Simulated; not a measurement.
# Fe3As3Ir3, r2SCAN: a self-consistent calculation at fixed positions

Program: an electronic-structure code (development build), plane waves with its own PAW datasets. The cell is a known structure type with other elements put in, at an estimated volume. It was generated, and needn't be a real material.

## Input

Lengths are in Å, energies in eV and positions fractional. Keys for the starting density, mixing and convergence are left out.

```yaml
crystal:
  lattice:
    - [6.318267, 0.0, 0.0]
    - [-3.159134, 5.471783, 0.0]
    - [0.0, 0.0, 3.575274]
  atoms:
    - { symbol: Fe, position: [0.2557, 0.0, 0.0] }
    - { symbol: Fe, position: [0.7443, 0.7443, 0.0] }
    - { symbol: Fe, position: [0.0, 0.2557, 0.0] }
    - { symbol: As, position: [0.3333, 0.6667, 0.0] }
    - { symbol: As, position: [0.6667, 0.3333, 0.0] }
    - { symbol: As, position: [0.0, 0.0, 0.5] }
    - { symbol: Ir, position: [0.59, 0.0, 0.5] }
    - { symbol: Ir, position: [0.41, 0.41, 0.5] }
    - { symbol: Ir, position: [0.0, 0.59, 0.5] }
kpoints:
  mp_grid: { grid: [4, 4, 5], shift: [0.0, 0.0, 0.0] }
magnetization:
  spin_polarized: false
scf:
  occupations: { method: cold, width: 0.2422 }
  lower_state_search: "off"
hamiltonian:
  pseudopotentials: { kind: paw }
  xc: r2scan
basis:
  ecutwfc: 500
```

## Result

- Free energy: -63894.2170 eV per cell, -7099.3574 eV per atom (its zero depends on the PAW datasets)
- Energy extrapolated to zero smearing: -63894.1924 eV per cell
- Valence electrons: 144
- k-points at the start of the run: 21
- Spin: not polarised

Electrons near each atom are the smooth valence density's integral over a sphere (radii in Å: Fe 1.40, As 1.40, Ir 1.40). The spheres may overlap, only waves up to 11 Å⁻¹ are summed, and the values aren't ionic charges.

| Atom | Electrons |
|---|---|
| Fe 1 | 16.03 |
| Fe 2 | 16.03 |
| Fe 3 | 16.03 |
| As 4 | 14.60 |
| As 5 | 14.60 |
| As 6 | 14.68 |
| Ir 7 | 16.04 |
| Ir 8 | 16.04 |
| Ir 9 | 16.04 |

Long-wave Fourier components of the smooth valence density, as its integral over the cell times exp(-iG·r), in electrons:

| h k l | d, Å | Re | Im |
|---|---|---|---|
| 0 1 0 | 5.472 | 3.43 | 0.00 |
| 1 0 0 | 5.472 | 3.43 | 0.00 |
| 1 -1 0 | 5.472 | 3.42 | 0.00 |
| 0 0 1 | 3.575 | 14.0 | 0.00 |
| 1 1 0 | 3.159 | 5.13 | -3.75 |
| 2 -1 0 | 3.159 | 5.13 | 3.75 |
| 1 -2 0 | 3.159 | 5.13 | -3.75 |
| 0 1 1 | 2.993 | -2.51 | 0.00 |
| 0 1 -1 | 2.993 | -2.51 | 0.00 |
| 1 0 1 | 2.993 | -2.51 | 0.00 |
| 1 0 -1 | 2.993 | -2.51 | 0.00 |
| 1 -1 1 | 2.993 | -2.52 | 0.00 |
| 1 -1 -1 | 2.993 | -2.52 | 0.00 |
| 0 2 0 | 2.736 | 5.97 | 0.00 |

This state isn't known to be the ground state.
